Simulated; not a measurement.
# Sc8, r2SCAN: a self-consistent calculation at fixed positions

Program: an electronic-structure code (development build), plane waves with its own PAW datasets. The cell is strained, with displaced atoms. It was generated, and needn't be a real material.

## Input

Lengths are in Å, energies in eV and positions fractional. Keys for the starting density, mixing and convergence are left out.

```yaml
crystal:
  lattice:
    - [1.674985, 2.89326, -5.378913]
    - [-3.352667, 5.793647, 0.00303]
    - [1.631756, 2.873872, 5.354791]
  atoms:
    - { symbol: Sc, position: [0.055811, 0.168465, 0.289081] }
    - { symbol: Sc, position: [0.0297, 0.675629, 0.284375] }
    - { symbol: Sc, position: [0.533634, 0.1907, 0.795909] }
    - { symbol: Sc, position: [0.524031, 0.693572, 0.780308] }
    - { symbol: Sc, position: [0.451479, 0.308771, 0.226666] }
    - { symbol: Sc, position: [0.462573, 0.83024, 0.213003] }
    - { symbol: Sc, position: [0.94544, 0.330326, 0.726971] }
    - { symbol: Sc, position: [0.97182, 0.803695, 0.699643] }
kpoints:
  mp_grid: { grid: [4, 3, 4], shift: [0.0, 0.0, 0.5] }
magnetization:
  spin_polarized: false
scf:
  occupations: { method: fermi_dirac }
  lower_state_search: "off"
hamiltonian:
  pseudopotentials: { kind: paw }
  xc: r2scan
basis:
  ecutwfc: 500
```

## Result

- Free energy: -17124.4108 eV per cell, -2140.5514 eV per atom (its zero depends on the PAW datasets)
- Energy extrapolated to zero smearing: -17124.1688 eV per cell
- Valence electrons: 88
- k-points at the start of the run: 24
- Spin: not polarised

Electrons near each atom are the smooth valence density's integral over a sphere (radii in Å: Sc 1.40). The spheres may overlap, only waves up to 11 Å⁻¹ are summed, and the values aren't ionic charges.

| Atom | Electrons |
|---|---|
| Sc 1 | 9.43 |
| Sc 2 | 9.40 |
| Sc 3 | 9.39 |
| Sc 4 | 9.41 |
| Sc 5 | 9.41 |
| Sc 6 | 9.41 |
| Sc 7 | 9.41 |
| Sc 8 | 9.40 |

Long-wave Fourier components of the smooth valence density, as its integral over the cell times exp(-iG·r), in electrons:

| h k l | d, Å | Re | Im |
|---|---|---|---|
| 0 1 0 | 5.790 | 0.24 | 0.36 |
| 1 0 -1 | 5.367 | 1.61 | 0.29 |
| 1 1 0 | 5.097 | -2.48 | 0.12 |
| 1 0 0 | 5.088 | -0.39 | -1.71 |
| 0 1 1 | 5.081 | -0.54 | -4.24 |
| 0 0 1 | 5.050 | -0.56 | -0.26 |
| 1 -1 -1 | 3.946 | -1.10 | 4.69 |
| 1 1 -1 | 3.926 | -1.14 | -3.56 |
| 1 1 1 | 3.324 | 0.13 | 1.57 |
| 0 2 1 | 3.196 | -1.80 | -2.24 |
| 1 2 0 | 3.194 | 0.98 | -1.87 |
| 1 -1 0 | 3.187 | -1.41 | -2.33 |
| 0 1 -1 | 3.173 | 0.95 | 0.83 |
| 2 0 -1 | 3.050 | 1.38 | -0.58 |

This state isn't known to be the ground state.
